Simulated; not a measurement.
# Si4Pr2, PBE: a self-consistent calculation at fixed positions

Program: an electronic-structure code (development build), plane waves with its own PAW datasets. The cell matches entry 1534310 of the Crystallography Open Database, at 1.049 times its volume per atom.

## Input

Lengths are in Å, energies in eV and positions fractional. Keys for the starting density, mixing and convergence are left out.

```yaml
crystal:
  lattice:
    - [-2.10722178, 2.10722178, 6.94448451]
    - [2.10722178, -2.10722178, 6.94448451]
    - [2.10722178, 2.10722178, -6.94448451]
  atoms:
    - { symbol: Si, position: [0.4167, 0.4167, 0.0], spin: 0.0 }
    - { symbol: Si, position: [0.1667, 0.6667, 0.5], spin: 0.0 }
    - { symbol: Si, position: [0.3333, 0.8333, 0.5], spin: 0.0 }
    - { symbol: Si, position: [0.5833, 0.5833, 0.0], spin: 0.0 }
    - { symbol: Pr, position: [0.0, 0.0, 0.0], spin: 2.0 }
    - { symbol: Pr, position: [0.75, 0.25, 0.5], spin: 2.0 }
kpoints:
  mp_grid: { grid: [5, 5, 6], shift: [0.0, 0.0, 0.0] }
magnetization:
  spin_polarized: true
scf:
  occupations: { method: tetrahedron }
hamiltonian:
  pseudopotentials: { kind: paw }
  xc: pbe
basis:
  ecutwfc: 420
```

## Result

- Free energy: -16416.1839 eV per cell, -2736.0307 eV per atom (its zero depends on the PAW datasets)
- Valence electrons: 42
- k-points at the start of the run: 76 (the crystal's symmetry wasn't imposed)
- Spin: collinear
- Total spin moment of the cell: about 4.7 μB

Electrons near each atom are the smooth valence density's integral over a sphere (radii in Å: Si 1.40, Pr 1.40). The spheres may overlap, only waves up to 11 Å⁻¹ are summed, and the values aren't ionic charges. The spin moments are the program's own, from other spheres that don't overlap.

| Atom | Electrons | Spin moment, μB |
|---|---|---|
| Si 1 | 3.56 | 0.00 |
| Si 2 | 3.56 | 0.00 |
| Si 3 | 3.56 | 0.00 |
| Si 4 | 3.56 | 0.00 |
| Pr 5 | 10.48 | 2.12 |
| Pr 6 | 10.48 | 2.12 |

Long-wave Fourier components of the smooth valence density, as its integral over the cell times exp(-iG·r), in electrons:

| h k l | d, Å | Re | Im |
|---|---|---|---|
| 0 1 0 | 4.033 | 4.44 | -4.45 |
| 0 1 -1 | 4.033 | 4.45 | 4.45 |
| 1 0 0 | 4.033 | 4.45 | 4.44 |
| 1 0 -1 | 4.033 | 4.45 | -4.45 |
| 2 2 -2 | 3.472 | 10.4 | 0.00 |
| 1 2 -2 | 3.116 | 5.87 | -5.86 |
| 1 2 -1 | 3.116 | 5.86 | 5.87 |
| 2 1 -2 | 3.116 | 5.86 | 5.87 |
| 2 1 -1 | 3.116 | 5.87 | -5.86 |
| 0 2 -1 | 2.739 | 11.3 | 0.00 |
| 1 1 0 | 2.739 | 11.3 | 0.01 |
| 1 1 -2 | 2.739 | 11.3 | 0.01 |
| 2 0 -1 | 2.739 | 11.3 | 0.00 |
| 2 3 -3 | 2.319 | 4.13 | 4.14 |

This state isn't known to be the ground state. An open f shell has many self-consistent states, and a run often ends in a higher one.
